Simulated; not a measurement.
# Lu2Sr2Cu2S6, LDA: a self-consistent calculation at fixed positions

Program: an electronic-structure code (development build), plane waves with its own PAW datasets. The cell is disordered. It was generated, and needn't be a real material.

## Input

Lengths are in Å, energies in eV and positions fractional. Keys for the starting density, mixing and convergence are left out.

```yaml
crystal:
  lattice:
    - [7.150045, 0.318951, 0.6483]
    - [1.983093, 5.468912, -0.977202]
    - [0.160237, -0.514284, 7.050184]
  atoms:
    - { symbol: Lu, position: [0.909102, 0.01524, 0.497334] }
    - { symbol: Lu, position: [0.539492, 0.03603, 0.841656] }
    - { symbol: Sr, position: [0.626079, 0.563726, 0.065151] }
    - { symbol: Sr, position: [0.035012, 0.412908, 0.301715] }
    - { symbol: Cu, position: [0.111096, 0.302003, 0.750817] }
    - { symbol: Cu, position: [0.526015, 0.307848, 0.37186] }
    - { symbol: S, position: [0.354205, 0.00991, 0.38359] }
    - { symbol: S, position: [0.957723, 0.057974, 0.007105] }
    - { symbol: S, position: [0.187929, 0.702738, 0.101688] }
    - { symbol: S, position: [0.298208, 0.755152, 0.565984] }
    - { symbol: S, position: [0.665932, 0.525192, 0.640529] }
    - { symbol: S, position: [0.362058, 0.508077, 0.775261] }
kpoints:
  mp_grid: { grid: [3, 4, 3], shift: [0.0, 0.5, 0.5] }
magnetization:
  spin_polarized: false
scf:
  occupations: { method: fermi_dirac }
  lower_state_search: "off"
hamiltonian:
  pseudopotentials: { kind: paw }
  xc: lda
basis:
  ecutwfc: 420
```

## Result

- Free energy: -54205.7284 eV per cell, -4517.1440 eV per atom (its zero depends on the PAW datasets)
- Energy extrapolated to zero smearing: -54205.6084 eV per cell
- Valence electrons: 144
- k-points at the start of the run: 18
- Spin: not polarised

Electrons near each atom are the smooth valence density's integral over a sphere (radii in Å: Lu 1.40, Sr 1.40, Cu 1.40, S 1.32). The spheres may overlap, only waves up to 11 Å⁻¹ are summed, and the values aren't ionic charges.

| Atom | Electrons |
|---|---|
| Lu 1 | 22.84 |
| Lu 2 | 22.77 |
| Sr 3 | 8.15 |
| Sr 4 | 8.14 |
| Cu 5 | 18.24 |
| Cu 6 | 18.38 |
| S 7 | 5.31 |
| S 8 | 5.16 |
| S 9 | 5.30 |
| S 10 | 5.39 |
| S 11 | 5.39 |
| S 12 | 5.48 |

Long-wave Fourier components of the smooth valence density, as its integral over the cell times exp(-iG·r), in electrons:

| h k l | d, Å | Re | Im |
|---|---|---|---|
| 0 0 1 | 6.737 | -19.4 | 16.9 |
| 1 0 0 | 6.554 | -8.12 | 1.55 |
| 1 0 1 | 5.283 | -7.94 | -5.64 |
| 0 1 0 | 5.273 | 16.3 | -32.5 |
| 1 1 0 | 5.254 | 4.02 | 13.0 |
| 0 1 -1 | 4.883 | -13.9 | -2.47 |
| 1 1 -1 | 4.398 | -31.8 | 14.6 |
| 1 0 -1 | 4.271 | -19.9 | -3.94 |
| 1 1 1 | 3.928 | -17.2 | -36.3 |
| 0 1 1 | 3.675 | -1.27 | 23.7 |
| 1 -1 1 | 3.563 | -43.4 | -3.97 |
| 1 -1 0 | 3.487 | 4.27 | 12.7 |
| 2 1 0 | 3.470 | 0.68 | -2.39 |
| 0 0 2 | 3.368 | -2.95 | 27.3 |

This state isn't known to be the ground state.
